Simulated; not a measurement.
# NaO2Cu, PBE +U: a self-consistent calculation at fixed positions

Program: an electronic-structure code (development build), plane waves with its own PAW datasets. The cell is strained, with displaced atoms. It was generated, and needn't be a real material.

## Input

Lengths are in Å, energies in eV and positions fractional. Keys for the starting density, mixing and convergence are left out.

```yaml
crystal:
  lattice:
    - [-0.004105, 2.763589, -0.002374]
    - [3.177854, -1.38654, -0.000794]
    - [-0.052564, 1.386406, -5.267591]
  atoms:
    - { symbol: Na, position: [0.552284, 0.470284, 0.483796] }
    - { symbol: O, position: [0.347717, 0.870194, 0.201219] }
    - { symbol: O, position: [0.64512, 0.094365, 0.787117] }
    - { symbol: Cu, position: [0.995134, 0.071783, 0.035071] }
kpoints:
  mp_grid: { grid: [7, 6, 4], shift: [0.0, 0.0, 0.5] }
magnetization:
  spin_polarized: false
scf:
  occupations: { method: fermi_dirac }
hamiltonian:
  pseudopotentials: { kind: paw }
  xc: pbe
  hubbard:
    projectors: all-electron-ortho-atomic
    sites: [{ species: Cu, l: d, u: 3.06, j: 0.49 }]
basis:
  ecutwfc: 420
```

## Result

- Free energy: -9243.7783 eV per cell, -2310.9446 eV per atom (its zero depends on the PAW datasets)
- Energy extrapolated to zero smearing: -9243.7747 eV per cell
- Valence electrons: 40
- k-points at the start of the run: 84
- Spin: not polarised

Electrons near each atom are the smooth valence density's integral over a sphere (radii in Å: Na 1.40, O 0.95, Cu 1.40). The spheres may overlap, only waves up to 11 Å⁻¹ are summed, and the values aren't ionic charges.

| Atom | Electrons |
|---|---|
| Na 1 | 8.43 |
| O 2 | 5.76 |
| O 3 | 5.58 |
| Cu 4 | 20.02 |

Eigenvalues of the Hubbard occupation matrices (for one spin):

- Cu 4 3d: 0.66 0.98 0.99 0.99 0.99

Long-wave Fourier components of the smooth valence density, as its integral over the cell times exp(-iG·r), in electrons:

| h k l | d, Å | Re | Im |
|---|---|---|---|
| 0 0 1 | 5.266 | 11.8 | -4.38 |
| 0 1 0 | 3.176 | 13.5 | -6.86 |
| 0 1 -1 | 2.730 | 16.2 | -2.79 |
| 0 1 1 | 2.709 | 23.5 | -5.72 |
| 0 0 2 | 2.633 | 11.4 | -5.00 |
| 1 -1 1 | 2.469 | 3.39 | 6.07 |
| 1 -1 0 | 2.463 | 9.42 | 3.70 |
| 1 0 0 | 2.462 | 2.75 | 2.22 |
| 1 0 1 | 2.460 | 11.6 | -4.24 |
| 1 -1 2 | 2.061 | 21.4 | -1.27 |
| 1 0 -1 | 2.055 | 20.1 | 0.54 |
| 1 0 2 | 2.051 | 5.87 | -3.89 |
| 1 -1 -1 | 2.051 | 4.19 | 10.6 |
| 0 1 -2 | 2.036 | 0.12 | -0.27 |

This state isn't known to be the ground state.
